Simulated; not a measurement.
# Tl16S16Bi, r2SCAN: a self-consistent calculation at fixed positions

Program: an electronic-structure code (development build), plane waves with its own PAW datasets. The cell is a crystal's, with a point defect. It was generated, and needn't be a real material.

## Input

Lengths are in Å, energies in eV and positions fractional. Keys for the starting density, mixing and convergence are left out.

```yaml
crystal:
  lattice:
    - [-4.088671, 3.893247, 10.348668]
    - [7.745291, -0.108361, 6.775571]
    - [-0.044516, 7.933513, -0.073102]
  atoms:
    - { symbol: Tl, position: [0.1311, 0.063448, 0.42554] }
    - { symbol: Tl, position: [0.142308, 0.547889, 0.932747] }
    - { symbol: Tl, position: [0.649689, 0.294476, 0.159954] }
    - { symbol: Tl, position: [0.631008, 0.817143, 0.692026] }
    - { symbol: Tl, position: [0.376723, 0.185015, 0.318187] }
    - { symbol: Tl, position: [0.3645, 0.708085, 0.835327] }
    - { symbol: Tl, position: [0.888569, 0.441077, 0.058267] }
    - { symbol: Tl, position: [0.881558, 0.926677, 0.574812] }
    - { symbol: Tl, position: [0.121583, 0.075532, 0.933097] }
    - { symbol: Tl, position: [0.121299, 0.557559, 0.438955] }
    - { symbol: Tl, position: [0.626725, 0.320723, 0.688729] }
    - { symbol: Tl, position: [0.597452, 0.815534, 0.197473] }
    - { symbol: Tl, position: [0.354306, 0.200349, 0.837875] }
    - { symbol: Tl, position: [0.362418, 0.708601, 0.347842] }
    - { symbol: Tl, position: [0.864672, 0.44416, 0.546446] }
    - { symbol: Tl, position: [0.858401, 0.93587, 0.055406] }
    - { symbol: S, position: [0.414509, 0.389302, 0.475845] }
    - { symbol: S, position: [0.412647, 0.876118, 0.975407] }
    - { symbol: S, position: [0.917914, 0.12353, 0.715216] }
    - { symbol: S, position: [0.90907, 0.634647, 0.240604] }
    - { symbol: S, position: [0.32229, 0.506956, 0.003543] }
    - { symbol: S, position: [0.329832, 0.989967, 0.560438] }
    - { symbol: S, position: [0.811885, 0.243877, 0.267783] }
    - { symbol: S, position: [0.84114, 0.722272, 0.780332] }
    - { symbol: S, position: [0.09023, 0.387911, 0.764191] }
    - { symbol: S, position: [0.098976, 0.8709, 0.238478] }
    - { symbol: S, position: [0.591979, 0.124117, 0.047015] }
    - { symbol: S, position: [0.593554, 0.613769, 0.535817] }
    - { symbol: S, position: [0.142751, 0.245599, 0.222069] }
    - { symbol: S, position: [0.160116, 0.750547, 0.741665] }
    - { symbol: S, position: [0.634838, 0.004049, 0.511639] }
    - { symbol: S, position: [0.666726, 0.520174, 0.975222] }
    - { symbol: Bi, position: [0.488315, 0.819046, 0.534161] }
kpoints:
  mp_grid: { grid: [2, 2, 3], shift: [0.5, 0.0, 0.5] }
magnetization:
  spin_polarized: false
scf:
  occupations: { method: fermi_dirac, width: 0.097 }
  lower_state_search: "off"
hamiltonian:
  pseudopotentials: { kind: paw }
  xc: r2scan
basis:
  ecutwfc: 500
```

## Result

- Free energy: -210236.0539 eV per cell, -6370.7895 eV per atom (its zero depends on the PAW datasets)
- Energy extrapolated to zero smearing: -210235.9109 eV per cell
- Valence electrons: 319
- k-points at the start of the run: 6
- Spin: not polarised

Electrons near each atom are the smooth valence density's integral over a sphere (radii in Å: Tl 1.40, S 1.32, Bi 1.40). The spheres may overlap, only waves up to 11 Å⁻¹ are summed, and the values aren't ionic charges.

| Atom | Electrons |
|---|---|
| Tl 1 | 11.28 |
| Tl 2 | 11.43 |
| Tl 3 | 11.47 |
| Tl 4 | 11.59 |
| Tl 5 | 11.26 |
| Tl 6 | 11.43 |
| Tl 7 | 11.21 |
| Tl 8 | 11.22 |
| Tl 9 | 11.18 |
| Tl 10 | 11.15 |
| Tl 11 | 11.15 |
| Tl 12 | 11.33 |
| Tl 13 | 11.17 |
| Tl 14 | 11.22 |
| Tl 15 | 11.16 |
| Tl 16 | 11.16 |
| S 17 | 5.15 |
| S 18 | 5.31 |
| S 19 | 5.22 |
| S 20 | 5.17 |
| S 21 | 5.37 |
| S 22 | 5.72 |
| S 23 | 5.34 |
| S 24 | 5.12 |
| S 25 | 5.26 |
| S 26 | 5.12 |
| S 27 | 5.35 |
| S 28 | 5.72 |
| S 29 | 5.22 |
| S 30 | 5.20 |
| S 31 | 5.26 |
| S 32 | 5.13 |
| Bi 33 | 13.96 |

Long-wave Fourier components of the smooth valence density, as its integral over the cell times exp(-iG·r), in electrons:

| h k l | d, Å | Re | Im |
|---|---|---|---|
| 1 0 0 | 10.494 | -12.5 | -3.91 |
| 0 1 0 | 9.681 | 6.47 | 13.9 |
| 1 1 0 | 8.742 | -8.38 | -17.2 |
| 0 0 1 | 7.436 | -9.28 | 6.29 |
| 1 0 1 | 7.404 | 14.6 | -2.70 |
| 0 1 -1 | 6.328 | 1.80 | -13.0 |
| 1 1 1 | 6.198 | 3.95 | 12.9 |
| 1 -1 0 | 6.153 | -12.7 | 12.3 |
| 1 -1 1 | 5.609 | -9.53 | 0.34 |
| 0 1 1 | 5.543 | -21.5 | -16.2 |
| 2 1 0 | 5.450 | 1.07 | 14.9 |
| 1 0 -1 | 5.264 | 11.1 | 1.96 |
| 1 1 -1 | 5.248 | 4.26 | 13.3 |
| 2 0 0 | 5.247 | 1.94 | -0.98 |

This state isn't known to be the ground state.
